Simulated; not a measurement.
# Ag2Se4Al2, a composed functional: a self-consistent calculation at fixed positions

Program: an electronic-structure code (development build), plane waves with its own PAW datasets. The cell is a known structure type with other elements put in, then strained and with its atoms displaced. It was generated, and needn't be a real material.

## Input

Lengths are in Å, energies in eV and positions fractional. Keys for the starting density, mixing and convergence are left out.

```yaml
crystal:
  lattice:
    - [0.157632, -0.045284, 5.929569]
    - [3.917078, -3.889922, 3.095212]
    - [3.699498, 3.829973, -2.892571]
  atoms:
    - { symbol: Ag, position: [0.311827, 0.98597, 0.037034] }
    - { symbol: Ag, position: [0.845678, 0.938749, 0.02593] }
    - { symbol: Se, position: [0.613723, 0.503667, 0.834825] }
    - { symbol: Se, position: [0.129849, 0.171373, 0.468928] }
    - { symbol: Se, position: [0.387695, 0.462399, 0.191997] }
    - { symbol: Se, position: [0.829482, 0.882647, 0.56064] }
    - { symbol: Al, position: [0.700106, 0.505205, 0.554403] }
    - { symbol: Al, position: [0.226371, 0.457801, 0.491553] }
kpoints:
  mp_grid: { grid: [4, 4, 4], shift: [0.5, 0.0, 0.0] }
magnetization:
  spin_polarized: false
scf:
  occupations: { method: cold, width: 0.1766 }
  lower_state_search: "off"
hamiltonian:
  pseudopotentials: { kind: paw }
  xc: { exchange: r2scan, correlation: pbe }
basis:
  ecutwfc: 500
```

## Result

- Free energy: -38201.0345 eV per cell, -4775.1293 eV per atom (its zero depends on the PAW datasets)
- Energy extrapolated to zero smearing: -38201.0345 eV per cell
- Valence electrons: 108
- k-points at the start of the run: 32
- Spin: not polarised

Electrons near each atom are the smooth valence density's integral over a sphere (radii in Å: Ag 1.40, Se 1.40, Al 1.40). The spheres may overlap, only waves up to 11 Å⁻¹ are summed, and the values aren't ionic charges.

| Atom | Electrons |
|---|---|
| Ag 1 | 17.81 |
| Ag 2 | 17.85 |
| Se 3 | 15.44 |
| Se 4 | 15.28 |
| Se 5 | 15.29 |
| Se 6 | 15.03 |
| Al 7 | 2.83 |
| Al 8 | 2.50 |

Long-wave Fourier components of the smooth valence density, as the integral over the cell of the density times exp(-iG·r), in electrons:

| h k l | d, Å | Re | Im |
|---|---|---|---|
| 0 1 0 | 5.444 | 17.7 | 1.38 |
| 0 0 1 | 5.362 | 14.3 | -4.50 |
| 1 1 0 | 4.798 | 9.12 | 2.44 |
| 1 1 -1 | 4.722 | 3.85 | -1.35 |
| 1 0 0 | 4.656 | -2.05 | 0.45 |
| 1 0 -1 | 4.558 | 3.19 | -2.39 |
| 0 1 -1 | 3.837 | 11.5 | 12.0 |
| 0 1 1 | 3.804 | -2.83 | 6.08 |
| 1 2 0 | 3.040 | -37.1 | 2.00 |
| 1 2 -1 | 3.028 | 28.5 | -0.14 |
| 1 1 1 | 2.994 | 19.4 | 1.34 |
| 1 0 1 | 2.966 | -35.6 | 0.03 |
| 2 1 -1 | 2.961 | 18.7 | 20.0 |
| 1 1 -2 | 2.938 | -36.0 | -7.79 |

This state isn't known to be the ground state.
